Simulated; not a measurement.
# Cl24Ru8, r2SCAN: a self-consistent calculation at fixed positions

Program: an electronic-structure code (development build), plane waves with its own PAW datasets. The cell is strained, with displaced atoms. It was generated, and needn't be a real material.

## Input

Lengths are in Å, energies in eV and positions fractional. Keys for the starting density, mixing and convergence are left out.

```yaml
crystal:
  lattice:
    - [10.799717, 5.553484, -0.145387]
    - [0.227807, 10.679331, 0.042813]
    - [-0.096299, 0.0232, 5.885875]
  atoms:
    - { symbol: Cl, position: [0.60142, 0.315557, 0.602298] }
    - { symbol: Cl, position: [0.594794, 0.835006, 0.593642] }
    - { symbol: Cl, position: [0.90231, 0.17485, 0.591076] }
    - { symbol: Cl, position: [0.896043, 0.675, 0.599335] }
    - { symbol: Cl, position: [0.089576, 0.334466, 0.406943] }
    - { symbol: Cl, position: [0.097517, 0.822591, 0.40221] }
    - { symbol: Cl, position: [0.395808, 0.180804, 0.401025] }
    - { symbol: Cl, position: [0.408265, 0.672191, 0.406003] }
    - { symbol: Ru, position: [0.2481, 0.377238, 0.259939] }
    - { symbol: Ru, position: [0.248557, 0.884892, 0.254029] }
    - { symbol: Ru, position: [0.25107, 0.115988, 0.251699] }
    - { symbol: Ru, position: [0.247087, 0.612059, 0.256107] }
    - { symbol: Ru, position: [0.751634, 0.118948, 0.743671] }
    - { symbol: Ru, position: [0.742605, 0.617933, 0.753445] }
    - { symbol: Ru, position: [0.747721, 0.385171, 0.740937] }
    - { symbol: Ru, position: [0.751713, 0.879311, 0.741426] }
    - { symbol: Cl, position: [0.40575, 0.423206, 0.100118] }
    - { symbol: Cl, position: [0.407718, 0.923792, 0.109804] }
    - { symbol: Cl, position: [0.092021, 0.078336, 0.107822] }
    - { symbol: Cl, position: [0.088369, 0.582879, 0.097525] }
    - { symbol: Cl, position: [0.910962, 0.426945, 0.894993] }
    - { symbol: Cl, position: [0.907474, 0.919217, 0.902149] }
    - { symbol: Cl, position: [0.589275, 0.07602, 0.902483] }
    - { symbol: Cl, position: [0.590945, 0.574584, 0.900406] }
    - { symbol: Cl, position: [0.250391, 0.992478, 0.574243] }
    - { symbol: Cl, position: [0.246534, 0.503951, 0.56575] }
    - { symbol: Cl, position: [0.750184, 0.999807, 0.437234] }
    - { symbol: Cl, position: [0.7488, 0.49788, 0.426997] }
    - { symbol: Cl, position: [0.251436, 0.253844, 0.958833] }
    - { symbol: Cl, position: [0.244094, 0.753932, 0.938841] }
    - { symbol: Cl, position: [0.750264, 0.252558, 0.046739] }
    - { symbol: Cl, position: [0.754991, 0.749168, 0.055048] }
kpoints:
  mp_grid: { grid: [2, 2, 3], shift: [0.5, 0.0, 0.5] }
magnetization:
  spin_polarized: false
scf:
  occupations: { method: fermi_dirac, width: 0.0948 }
  lower_state_search: "off"
hamiltonian:
  pseudopotentials: { kind: paw }
  xc: r2scan
basis:
  ecutwfc: 500
```

## Result

- Free energy: -73150.7671 eV per cell, -2285.9615 eV per atom (its zero depends on the PAW datasets)
- Energy extrapolated to zero smearing: -73150.5472 eV per cell
- Valence electrons: 296
- k-points at the start of the run: 6
- Spin: not polarised

Electrons near each atom are the smooth valence density's integral over a sphere (radii in Å: Cl 1.28, Ru 1.40). The spheres may overlap, only waves up to 11 Å⁻¹ are summed, and the values aren't ionic charges.

| Atom | Electrons |
|---|---|
| Cl 1 | 6.41 |
| Cl 2 | 6.33 |
| Cl 3 | 6.29 |
| Cl 4 | 6.34 |
| Cl 5 | 6.26 |
| Cl 6 | 6.30 |
| Cl 7 | 6.44 |
| Cl 8 | 6.27 |
| Ru 9 | 15.80 |
| Ru 10 | 15.65 |
| Ru 11 | 15.66 |
| Ru 12 | 15.67 |
| Ru 13 | 15.74 |
| Ru 14 | 15.62 |
| Ru 15 | 15.69 |
| Ru 16 | 15.73 |
| Cl 17 | 6.32 |
| Cl 18 | 6.36 |
| Cl 19 | 6.41 |
| Cl 20 | 6.35 |
| Cl 21 | 6.34 |
| Cl 22 | 6.37 |
| Cl 23 | 6.28 |
| Cl 24 | 6.37 |
| Cl 25 | 6.38 |
| Cl 26 | 6.47 |
| Cl 27 | 6.46 |
| Cl 28 | 6.40 |
| Cl 29 | 6.43 |
| Cl 30 | 6.30 |
| Cl 31 | 6.38 |
| Cl 32 | 6.35 |

Long-wave Fourier components of the smooth valence density, as the integral over the cell of the density times exp(-iG·r), in electrons:

| h k l | d, Å | Re | Im |
|---|---|---|---|
| 1 0 0 | 10.675 | 0.57 | 0.32 |
| 1 1 0 | 9.709 | -1.05 | 0.09 |
| 0 1 0 | 9.391 | -0.44 | 0.04 |
| 2 1 0 | 6.038 | 0.95 | 2.49 |
| 0 0 1 | 5.883 | -3.67 | -0.22 |
| 1 -1 0 | 5.811 | 0.30 | -1.20 |
| 2 0 0 | 5.337 | -117 | -1.62 |
| 1 2 0 | 5.336 | 0.33 | -0.45 |
| 1 0 -1 | 5.224 | 118 | 0.80 |
| 1 0 1 | 5.084 | -117 | -1.14 |
| 1 1 -1 | 5.046 | -0.74 | -2.44 |
| 0 1 1 | 5.036 | -1.71 | 0.11 |
| 1 1 1 | 5.017 | -0.83 | 1.82 |
| 0 1 -1 | 4.937 | 1.05 | 0.94 |

This state isn't known to be the ground state.
